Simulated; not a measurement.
# Si4O2N4, PBEsol: a self-consistent calculation at fixed positions

Program: an electronic-structure code (development build), plane waves with its own PAW datasets. The cell is a known structure type with other elements put in, at an estimated volume, with no exact symmetry. It was generated, and needn't be a real material.

## Input

Lengths are in Å, energies in eV and positions fractional. Keys for the starting density, mixing and convergence are left out.

```yaml
crystal:
  lattice:
    - [4.41623465, 2.72446753, 0.19782589]
    - [4.48406282, -2.83398308, 0.14202806]
    - [-0.18581038, -0.04925523, -4.80916134]
  atoms:
    - { symbol: Si, position: [0.331345, 0.024489, 0.733898], spin: 0.1 }
    - { symbol: Si, position: [0.657548, 0.982338, 0.22961], spin: 0.1 }
    - { symbol: Si, position: [0.973872, 0.672936, 0.728938], spin: 0.1 }
    - { symbol: Si, position: [0.02401, 0.332763, 0.228232], spin: 0.1 }
    - { symbol: O, position: [0.223822, 0.77688, 0.779204], spin: 0.1 }
    - { symbol: O, position: [0.799419, 0.221149, 0.276697], spin: 0.1 }
    - { symbol: "N", position: [0.332185, 0.092768, 0.374818], spin: 0.1 }
    - { symbol: "N", position: [0.662344, 0.897814, 0.872211], spin: 0.1 }
    - { symbol: "N", position: [0.917096, 0.656295, 0.368365], spin: 0.1 }
    - { symbol: "N", position: [0.098556, 0.346197, 0.875693], spin: 0.1 }
kpoints:
  mp_grid: { grid: [4, 4, 4], shift: [0.5, 0.5, 0.0] }
magnetization:
  spin_polarized: true
scf:
  occupations: { method: fermi_dirac, width: 0.0206 }
hamiltonian:
  pseudopotentials: { kind: paw }
  xc: pbesol
basis:
  ecutwfc: 420
total_charge: -1.0
```

## Result

- Free energy: -5121.9979 eV per cell, -512.1998 eV per atom (its zero depends on the PAW datasets)
- Energy extrapolated to zero smearing: -5121.9953 eV per cell
- Valence electrons: 49
- k-points at the start of the run: 32
- Spin: collinear, with every site's spin moment under 0.01 μB

Electrons near each atom are the smooth valence density's integral over a sphere (radii in Å: Si 1.40, O 0.95, N 1.02). The spheres may overlap, only waves up to 11 Å⁻¹ are summed, and the values aren't ionic charges.

| Atom | Electrons |
|---|---|
| Si 1 | 6.12 |
| Si 2 | 5.65 |
| Si 3 | 6.27 |
| Si 4 | 6.71 |
| O 5 | 5.95 |
| O 6 | 5.97 |
| N 7 | 5.37 |
| N 8 | 5.43 |
| N 9 | 5.36 |
| N 10 | 5.32 |

Long-wave Fourier components of the smooth valence density, as its integral over the cell times exp(-iG·r), in electrons:

| h k l | d, Å | Re | Im |
|---|---|---|---|
| 0 0 1 | 4.798 | 0.25 | -0.11 |
| 0 1 0 | 4.765 | 6.34 | 0.18 |
| 1 0 0 | 4.656 | 7.39 | -0.67 |
| 1 1 0 | 4.439 | -10.2 | -0.63 |
| 1 0 -1 | 3.444 | -9.53 | 1.29 |
| 0 1 -1 | 3.420 | 9.63 | 0.07 |
| 1 1 -1 | 3.391 | 0.46 | 0.26 |
| 0 1 1 | 3.343 | -9.85 | 0.03 |
| 1 0 1 | 3.248 | 8.52 | -0.67 |
| 1 1 1 | 3.140 | -0.94 | 0.10 |
| 1 -1 0 | 2.778 | -8.59 | 0.55 |
| 1 2 0 | 2.640 | -5.51 | -0.58 |
| 2 1 0 | 2.585 | -4.16 | 0.28 |
| 1 -1 -1 | 2.427 | 3.70 | 7.74 |

This state isn't known to be the ground state.
